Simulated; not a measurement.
# SbI5, r2SCAN: a self-consistent calculation at fixed positions

Program: an electronic-structure code (development build), plane waves with its own PAW datasets. The system is an isolated atom, molecule or cluster in a periodic box.

## Input

Lengths are in Å, energies in eV and positions fractional. Keys for the starting density, mixing and convergence are left out.

```yaml
crystal:
  lattice:
    - [16.561046, 0.0, 0.0]
    - [0.0, 16.561046, 0.0]
    - [0.0, 0.0, 16.561046]
  atoms:
    - { symbol: Sb, position: [0.5, 0.5, 0.5] }
    - { symbol: I, position: [0.665908625, 0.5, 0.5] }
    - { symbol: I, position: [0.417045688, 0.643681084, 0.5] }
    - { symbol: I, position: [0.417045688, 0.356318916, 0.5] }
    - { symbol: I, position: [0.5, 0.5, 0.665908625] }
    - { symbol: I, position: [0.5, 0.5, 0.334091375] }
kpoints:
  mp_grid: { grid: [1, 1, 1], shift: [0.0, 0.0, 0.0] }
magnetization:
  spin_polarized: false
scf:
  occupations: { method: fermi_dirac }
  lower_state_search: "off"
hamiltonian:
  pseudopotentials: { kind: paw }
  xc: r2scan
basis:
  ecutwfc: 500
```

## Result

- Free energy: -44139.3176 eV per cell, -7356.5529 eV per atom (its zero depends on the PAW datasets)
- Energy extrapolated to zero smearing: -44139.3058 eV per cell
- Valence electrons: 100
- k-points at the start of the run: 1
- Spin: not polarised

Electrons near each atom are the smooth valence density's integral over a sphere (radii in Å: Sb 1.40, I 1.40). The spheres may overlap, only waves up to 11 Å⁻¹ are summed, and the values aren't ionic charges.

| Atom | Electrons |
|---|---|
| Sb 1 | 12.98 |
| I 2 | 15.06 |
| I 3 | 15.05 |
| I 4 | 15.05 |
| I 5 | 15.08 |
| I 6 | 15.08 |

Long-wave Fourier components of the smooth valence density, as its integral over the cell times exp(-iG·r), in electrons:

| h k l | d, Å | Re | Im |
|---|---|---|---|
| 0 0 1 | 16.561 | -81.4 | 0.00 |
| 0 1 0 | 16.561 | -85.3 | 0.00 |
| 1 0 0 | 16.561 | -85.3 | -2.18 |
| 0 1 1 | 11.710 | 67.3 | 0.00 |
| 0 1 -1 | 11.710 | 67.3 | 0.00 |
| 1 0 1 | 11.710 | 67.2 | 2.13 |
| 1 0 -1 | 11.710 | 67.2 | 2.13 |
| 1 1 0 | 11.710 | 72.7 | -3.99 |
| 1 -1 0 | 11.710 | 72.7 | -3.99 |
| 1 1 1 | 9.562 | -55.4 | 3.90 |
| 1 1 -1 | 9.562 | -55.4 | 3.90 |
| 1 -1 1 | 9.562 | -55.4 | 3.90 |
| 1 -1 -1 | 9.562 | -55.4 | 3.90 |
| 0 0 2 | 8.280 | 45.0 | 0.00 |

This state isn't known to be the ground state.
